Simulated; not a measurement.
# O8Fe4H4, PBE: a self-consistent calculation at fixed positions

Program: an electronic-structure code (development build), plane waves with its own PAW datasets. The cell is a slab in vacuum. It was generated, and needn't be a real material.

## Input

Lengths are in Å, energies in eV and positions fractional. Keys for the starting density, mixing and convergence are left out.

```yaml
crystal:
  lattice:
    - [3.924885, 0.0, 0.0]
    - [-0.083653, 3.041538, 0.0]
    - [0.0, 0.0, 28.16823198]
  atoms:
    - { symbol: O, position: [0.713722, 0.867122, 0.30175838] }
    - { symbol: O, position: [0.700434, 0.369341, 0.52413638] }
    - { symbol: O, position: [0.228266, 0.894993, 0.36630298] }
    - { symbol: O, position: [0.202436, 0.348604, 0.59121812] }
    - { symbol: O, position: [0.721106, 0.377028, 0.42351337] }
    - { symbol: O, position: [0.749181, 0.813367, 0.64533768] }
    - { symbol: O, position: [0.232309, 0.841818, 0.46769071] }
    - { symbol: O, position: [0.250191, 0.353659, 0.69071429] }
    - { symbol: Fe, position: [0.764456, 0.866985, 0.47529592] }
    - { symbol: Fe, position: [0.73282, 0.311997, 0.69824162] }
    - { symbol: Fe, position: [0.239213, 0.355577, 0.4115729] }
    - { symbol: Fe, position: [0.236223, 0.836237, 0.63495547] }
    - { symbol: H, position: [0.51726, 0.344285, 0.32376956] }
    - { symbol: H, position: [0.545875, 0.830551, 0.54150158] }
    - { symbol: H, position: [0.057163, 0.382951, 0.34440627] }
    - { symbol: H, position: [0.038615, 0.830614, 0.56535683] }
kpoints:
  mp_grid: { grid: [5, 6, 1], shift: [0.5, 0.0, 0.0] }
magnetization:
  spin_polarized: false
scf:
  occupations: { method: gaussian, width: 0.0246 }
  lower_state_search: "off"
hamiltonian:
  pseudopotentials: { kind: paw }
  xc: pbe
efield:
  axis: 3
  dipole_correction: true
basis:
  ecutwfc: 420
```

## Result

- Free energy: -22502.6965 eV per cell, -1406.4185 eV per atom (its zero depends on the PAW datasets)
- Energy extrapolated to zero smearing: -22502.6905 eV per cell
- Valence electrons: 116
- k-points at the start of the run: 16
- Spin: not polarised

Electrons near each atom are the smooth valence density's integral over a sphere (radii in Å: O 0.95, Fe 1.40, H 0.66). The spheres may overlap, only waves up to 11 Å⁻¹ are summed, and the values aren't ionic charges.

| Atom | Electrons |
|---|---|
| O 1 | 5.17 |
| O 2 | 5.44 |
| O 3 | 5.44 |
| O 4 | 5.48 |
| O 5 | 5.59 |
| O 6 | 5.56 |
| O 7 | 5.59 |
| O 8 | 5.58 |
| Fe 9 | 16.03 |
| Fe 10 | 15.61 |
| Fe 11 | 16.06 |
| Fe 12 | 16.08 |
| H 13 | 0.37 |
| H 14 | 0.40 |
| H 15 | 0.37 |
| H 16 | 0.38 |

Long-wave Fourier components of the smooth valence density, as its integral over the cell times exp(-iG·r), in electrons:

| h k l | d, Å | Re | Im |
|---|---|---|---|
| 0 0 1 | 28.168 | -81.5 | 15.4 |
| 0 0 2 | 14.084 | 13.7 | -6.07 |
| 0 0 3 | 9.389 | 24.2 | -21.6 |
| 0 0 4 | 7.042 | -13.4 | 39.0 |
| 0 0 5 | 5.634 | -10.0 | -30.8 |
| 0 0 6 | 4.695 | 11.1 | 10.2 |
| 0 0 7 | 4.024 | 3.09 | 1.56 |
| 1 0 0 | 3.923 | 0.84 | -0.35 |
| 1 0 1 | 3.886 | -4.21 | 3.46 |
| 1 0 -1 | 3.886 | 0.74 | 2.46 |
| 1 0 2 | 3.780 | 3.53 | -2.62 |
| 1 0 -2 | 3.780 | 1.33 | -1.33 |
| 1 0 3 | 3.620 | 1.90 | -13.4 |
| 1 0 -3 | 3.620 | -2.24 | -14.0 |

This state isn't known to be the ground state.
